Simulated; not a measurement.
# La2S2Br2, LDA: a self-consistent calculation at fixed positions

Program: an electronic-structure code (development build), plane waves with its own PAW datasets. The cell is a known structure type with other elements put in, then strained and with its atoms displaced. It was generated, and needn't be a real material.

## Input

Lengths are in Å, energies in eV and positions fractional. Keys for the starting density, mixing and convergence are left out.

```yaml
crystal:
  lattice:
    - [4.475857, 0.033752, 0.027648]
    - [0.033752, 4.416276, 0.008539]
    - [0.049086, 0.015161, 7.93272]
  atoms:
    - { symbol: La, position: [0.986118, 0.488781, 0.16237] }
    - { symbol: La, position: [0.515534, 0.994241, 0.819235] }
    - { symbol: S, position: [0.003891, 0.99419, 0.002259] }
    - { symbol: S, position: [0.4926, 0.475058, 0.995037] }
    - { symbol: Br, position: [0.999666, 0.522622, 0.646554] }
    - { symbol: Br, position: [0.494139, 0.976672, 0.360475] }
kpoints:
  mp_grid: { grid: [4, 4, 3], shift: [0.0, 0.5, 0.0] }
magnetization:
  spin_polarized: false
scf:
  occupations: { method: fermi_dirac, width: 0.1477 }
  lower_state_search: "off"
hamiltonian:
  pseudopotentials: { kind: paw }
  xc: lda
basis:
  ecutwfc: 420
```

## Result

- Free energy: -19290.3677 eV per cell, -3215.0613 eV per atom (its zero depends on the PAW datasets)
- Energy extrapolated to zero smearing: -19290.3676 eV per cell
- Valence electrons: 48
- k-points at the start of the run: 24
- Spin: not polarised

Electrons near each atom are the smooth valence density's integral over a sphere (radii in Å: La 1.40, S 1.32, Br 1.40). The spheres may overlap, only waves up to 11 Å⁻¹ are summed, and the values aren't ionic charges.

| Atom | Electrons |
|---|---|
| La 1 | 8.43 |
| La 2 | 8.35 |
| S 3 | 5.69 |
| S 4 | 5.69 |
| Br 5 | 6.04 |
| Br 6 | 6.03 |

Long-wave Fourier components of the smooth valence density, as its integral over the cell times exp(-iG·r), in electrons:

| h k l | d, Å | Re | Im |
|---|---|---|---|
| 0 0 1 | 7.932 | 11.8 | 0.75 |
| 1 0 0 | 4.475 | 0.02 | 0.77 |
| 0 1 0 | 4.416 | 0.05 | 0.64 |
| 0 0 2 | 3.966 | -0.48 | -0.52 |
| 1 0 1 | 3.918 | 0.55 | -3.33 |
| 1 0 -1 | 3.877 | 0.95 | 3.97 |
| 0 1 1 | 3.864 | -1.20 | 2.02 |
| 0 1 -1 | 3.852 | -0.17 | -4.67 |
| 1 1 0 | 3.167 | -9.09 | 0.08 |
| 1 -1 0 | 3.120 | -8.86 | -0.10 |
| 1 0 2 | 2.986 | 0.66 | -13.1 |
| 0 1 2 | 2.956 | -0.83 | 11.3 |
| 1 1 1 | 2.953 | 3.48 | 0.14 |
| 1 0 -2 | 2.950 | 0.39 | 11.7 |

This state isn't known to be the ground state.
